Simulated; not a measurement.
# BrLuF4Bi2, a composed functional: a self-consistent calculation at fixed positions

Program: an electronic-structure code (development build), plane waves with its own PAW datasets. The cell is a known structure type with other elements put in, at an estimated volume. It was generated, and needn't be a real material.

## Input

Lengths are in Å, energies in eV and positions fractional. Keys for the starting density, mixing and convergence are left out.

```yaml
crystal:
  lattice:
    - [4.045097, 0.0, 0.0]
    - [0.0, 4.045097, 0.0]
    - [0.0, 0.0, 9.369998]
  atoms:
    - { symbol: Br, position: [0.0, 0.0, 0.5] }
    - { symbol: Lu, position: [0.0, 0.0, 0.0] }
    - { symbol: F, position: [0.5, 0.0, 0.848] }
    - { symbol: F, position: [0.0, 0.5, 0.848] }
    - { symbol: F, position: [0.5, 0.0, 0.152] }
    - { symbol: F, position: [0.0, 0.5, 0.152] }
    - { symbol: Bi, position: [0.5, 0.5, 0.7193] }
    - { symbol: Bi, position: [0.5, 0.5, 0.2807] }
kpoints:
  mp_grid: { grid: [3, 3, 1], shift: [0, 0, 0] }
magnetization:
  spin_polarized: false
scf:
  occupations: { method: fermi_dirac }
hamiltonian:
  pseudopotentials: { kind: paw }
  xc:
    exchange: hjs_pbesol
    correlation: pbesol
    exx: { coeff: 0.335, omega: 0.184 }
basis:
  ecutwfc: 420
```

## Result

The hybrid ran on the mesh above. Its free energy and density were then corrected to a 5×5×2 mesh, by adding the change that a PBEsol run showed between the two meshes.

- Free energy: -45224.7260 eV per cell, -5653.0907 eV per atom (its zero depends on the PAW datasets)
- Valence electrons: 90
- k-points at the start of the run: 3
- Spin: not polarised

Electrons near each atom are the smooth valence density's integral over a sphere (radii in Å: Br 1.40, Lu 1.40, F 0.96, Bi 1.40). The spheres may overlap, only waves up to 11 Å⁻¹ are summed, and the values aren't ionic charges.

| Atom | Electrons |
|---|---|
| Br 1 | 5.97 |
| Lu 2 | 22.47 |
| F 3 | 6.76 |
| F 4 | 6.76 |
| F 5 | 6.76 |
| F 6 | 6.76 |
| Bi 7 | 12.63 |
| Bi 8 | 12.63 |

Long-wave Fourier components of the smooth valence density, as its integral over the cell times exp(-iG·r), in electrons:

| h k l | d, Å | Re | Im |
|---|---|---|---|
| 0 0 1 | 9.370 | 27.5 | 0.00 |
| 0 0 2 | 4.685 | -3.17 | 0.00 |
| 0 1 0 | 4.045 | 3.51 | 0.00 |
| 1 0 0 | 4.045 | 3.51 | 0.00 |
| 0 1 1 | 3.714 | 18.5 | 0.00 |
| 0 1 -1 | 3.714 | 18.5 | 0.00 |
| 1 0 1 | 3.714 | 18.5 | 0.00 |
| 1 0 -1 | 3.714 | 18.5 | 0.00 |
| 0 0 3 | 3.123 | 2.01 | 0.00 |
| 0 1 2 | 3.062 | 35.0 | 0.00 |
| 0 1 -2 | 3.062 | 35.0 | 0.00 |
| 1 0 2 | 3.062 | 35.0 | 0.00 |
| 1 0 -2 | 3.062 | 35.0 | 0.00 |
| 1 1 0 | 2.860 | 12.8 | 0.00 |

This state isn't known to be the ground state.
